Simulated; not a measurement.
# Mg6Bi6Ca3, r2SCAN: a self-consistent calculation at fixed positions

Program: an electronic-structure code (development build), plane waves with its own PAW datasets. The cell is a slab in vacuum. It was generated, and needn't be a real material.

## Input

Lengths are in Å, energies in eV and positions fractional. Keys for the starting density, mixing and convergence are left out.

```yaml
crystal:
  lattice:
    - [4.564262, 0.0, 0.0]
    - [2.296915, -8.553819, 0.0]
    - [0.0, 0.0, 22.043586]
  atoms:
    - { symbol: Mg, position: [0.102165, 0.533194, 0.082778] }
    - { symbol: Mg, position: [0.780138, 0.285467, 0.240768] }
    - { symbol: Mg, position: [0.408403, 0.072026, 0.398708] }
    - { symbol: Mg, position: [0.353049, 0.166449, 0.137276] }
    - { symbol: Mg, position: [0.904092, 0.945139, 0.304721] }
    - { symbol: Mg, position: [0.551927, 0.73088, 0.4566] }
    - { symbol: Bi, position: [0.294812, 0.219263, 0.017062] }
    - { symbol: Bi, position: [0.918821, 0.959917, 0.172063] }
    - { symbol: Bi, position: [0.55801, 0.758344, 0.332439] }
    - { symbol: Bi, position: [0.578636, 0.68518, 0.049548] }
    - { symbol: Bi, position: [0.206156, 0.492352, 0.19973] }
    - { symbol: Bi, position: [0.776832, 0.24782, 0.361338] }
    - { symbol: Ca, position: [0.915732, 0.949435, 0.033719] }
    - { symbol: Ca, position: [0.54102, 0.720932, 0.198801] }
    - { symbol: Ca, position: [0.143681, 0.489155, 0.364355] }
kpoints:
  mp_grid: { grid: [4, 2, 1], shift: [0.0, 0.0, 0.0] }
magnetization:
  spin_polarized: false
scf:
  occupations: { method: fermi_dirac }
  lower_state_search: "off"
hamiltonian:
  pseudopotentials: { kind: paw }
  xc: r2scan
basis:
  ecutwfc: 500
```

## Result

- Free energy: -91492.5531 eV per cell, -6099.5035 eV per atom (its zero depends on the PAW datasets)
- Energy extrapolated to zero smearing: -91492.4305 eV per cell
- Valence electrons: 180
- k-points at the start of the run: 6
- Spin: not polarised

Electrons near each atom are the smooth valence density's integral over a sphere (radii in Å: Mg 1.40, Bi 1.40, Ca 1.40). The spheres may overlap, only waves up to 11 Å⁻¹ are summed, and the values aren't ionic charges.

| Atom | Electrons |
|---|---|
| Mg 1 | 9.07 |
| Mg 2 | 8.86 |
| Mg 3 | 8.83 |
| Mg 4 | 8.91 |
| Mg 5 | 8.95 |
| Mg 6 | 8.75 |
| Bi 7 | 12.91 |
| Bi 8 | 13.08 |
| Bi 9 | 13.16 |
| Bi 10 | 13.04 |
| Bi 11 | 13.13 |
| Bi 12 | 13.17 |
| Ca 13 | 8.39 |
| Ca 14 | 8.55 |
| Ca 15 | 8.38 |

Long-wave Fourier components of the smooth valence density, as its integral over the cell times exp(-iG·r), in electrons:

| h k l | d, Å | Re | Im |
|---|---|---|---|
| 0 0 1 | 22.044 | 24.6 | -116 |
| 0 0 2 | 11.022 | -6.45 | -4.23 |
| 0 1 0 | 8.554 | 5.08 | 6.02 |
| 0 1 1 | 7.974 | 2.36 | -4.50 |
| 0 1 -1 | 7.974 | -4.61 | -1.35 |
| 0 0 3 | 7.348 | 23.8 | -32.8 |
| 0 1 2 | 6.758 | 7.78 | 7.88 |
| 0 1 -2 | 6.758 | -2.32 | -3.29 |
| 0 1 3 | 5.574 | 8.78 | -9.39 |
| 0 1 -3 | 5.574 | 2.74 | -5.29 |
| 0 0 4 | 5.511 | -9.13 | -8.02 |
| 0 1 4 | 4.633 | 3.79 | 7.77 |
| 0 1 -4 | 4.633 | -9.88 | 5.80 |
| 1 1 0 | 4.412 | -12.6 | 1.21 |

This state isn't known to be the ground state.
